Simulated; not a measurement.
# Cl8Cu2Rb4, PBE +U: a self-consistent calculation at fixed positions

Program: an electronic-structure code (development build), plane waves with its own PAW datasets. The cell is strained, with displaced atoms. It was generated, and needn't be a real material.

## Input

Lengths are in Å, energies in eV and positions fractional. Keys for the starting density, mixing and convergence are left out.

```yaml
crystal:
  lattice:
    - [0.051606, 7.04695, -0.036972]
    - [7.773908, -3.467782, 0.106527]
    - [-0.081466, 0.036921, -7.017082]
  atoms:
    - { symbol: Cl, position: [0.128417, 0.293342, 0.024518] }
    - { symbol: Cl, position: [0.341573, 0.704431, 0.494003] }
    - { symbol: Cl, position: [0.844375, 0.71114, 0.009921] }
    - { symbol: Cl, position: [0.650488, 0.292539, 0.517659] }
    - { symbol: Cl, position: [0.25136, 0.993138, 0.763274] }
    - { symbol: Cl, position: [0.294057, 0.011343, 0.262932] }
    - { symbol: Cl, position: [0.778122, 0.000649, 0.217597] }
    - { symbol: Cl, position: [0.751191, 0.014166, 0.741143] }
    - { symbol: Cu, position: [0.019052, 0.015978, 0.001034], spin: 1.0 }
    - { symbol: Cu, position: [0.509206, 0.998716, 0.51754], spin: 1.0 }
    - { symbol: Rb, position: [0.377059, 0.741726, 0.00479] }
    - { symbol: Rb, position: [0.132109, 0.286431, 0.512749] }
    - { symbol: Rb, position: [0.638222, 0.279426, 0.002039] }
    - { symbol: Rb, position: [0.846206, 0.709341, 0.512012] }
kpoints:
  mp_grid: { grid: [3, 3, 3], shift: [0.5, 0.5, 0.5] }
magnetization:
  spin_polarized: true
scf:
  occupations: { method: fermi_dirac, width: 0.0389 }
  lower_state_search: "off"
hamiltonian:
  pseudopotentials: { kind: paw }
  xc: pbe
  hubbard:
    projectors: all-electron-ortho-atomic
    sites: [{ species: Cu, l: d, u_eff: 6.29 }]
basis:
  ecutwfc: 420
```

## Result

- Free energy: -34972.0867 eV per cell, -2498.0062 eV per atom (its zero depends on the PAW datasets)
- Energy extrapolated to zero smearing: -34972.0867 eV per cell
- Valence electrons: 130
- k-points at the start of the run: 14
- Spin: collinear
- Total spin moment of the cell: about 2.0 μB

Electrons near each atom are the smooth valence density's integral over a sphere (radii in Å: Cl 1.28, Cu 1.40, Rb 1.40). The spheres may overlap, only waves up to 11 Å⁻¹ are summed, and the values aren't ionic charges. The spin moments are the program's own, from other spheres that don't overlap.

| Atom | Electrons | Spin moment, μB |
|---|---|---|
| Cl 1 | 6.27 | 0.09 |
| Cl 2 | 6.23 | 0.09 |
| Cl 3 | 6.21 | 0.10 |
| Cl 4 | 6.23 | 0.10 |
| Cl 5 | 6.27 | 0.08 |
| Cl 6 | 6.23 | 0.11 |
| Cl 7 | 6.26 | 0.13 |
| Cl 8 | 6.27 | 0.10 |
| Cu 9 | 18.64 | 0.47 |
| Cu 10 | 18.55 | 0.48 |
| Rb 11 | 7.46 | 0.00 |
| Rb 12 | 7.45 | 0.00 |
| Rb 13 | 7.45 | 0.00 |
| Rb 14 | 7.45 | 0.00 |

Long-wave Fourier components of the smooth valence density, as its integral over the cell times exp(-iG·r), in electrons:

| h k l | d, Å | Re | Im |
|---|---|---|---|
| 0 1 0 | 7.798 | 49.3 | -2.34 |
| 0 0 1 | 7.015 | 1.07 | 1.89 |
| 1 0 0 | 6.457 | -0.83 | 0.63 |
| 1 -1 0 | 6.386 | -2.14 | 1.73 |
| 0 1 -1 | 5.276 | 2.42 | -3.36 |
| 0 1 1 | 5.157 | 2.93 | 0.34 |
| 1 -1 1 | 4.768 | 32.0 | -3.19 |
| 1 0 1 | 4.752 | 28.7 | -3.13 |
| 1 0 -1 | 4.750 | 31.1 | 0.08 |
| 1 -1 -1 | 4.678 | 30.0 | 2.00 |
| 1 1 0 | 4.213 | -1.36 | -4.82 |
| 1 -2 0 | 4.154 | -2.19 | 1.80 |
| 0 2 0 | 3.899 | 13.4 | -2.84 |
| 1 1 -1 | 3.631 | 32.3 | -4.35 |

This state isn't known to be the ground state.
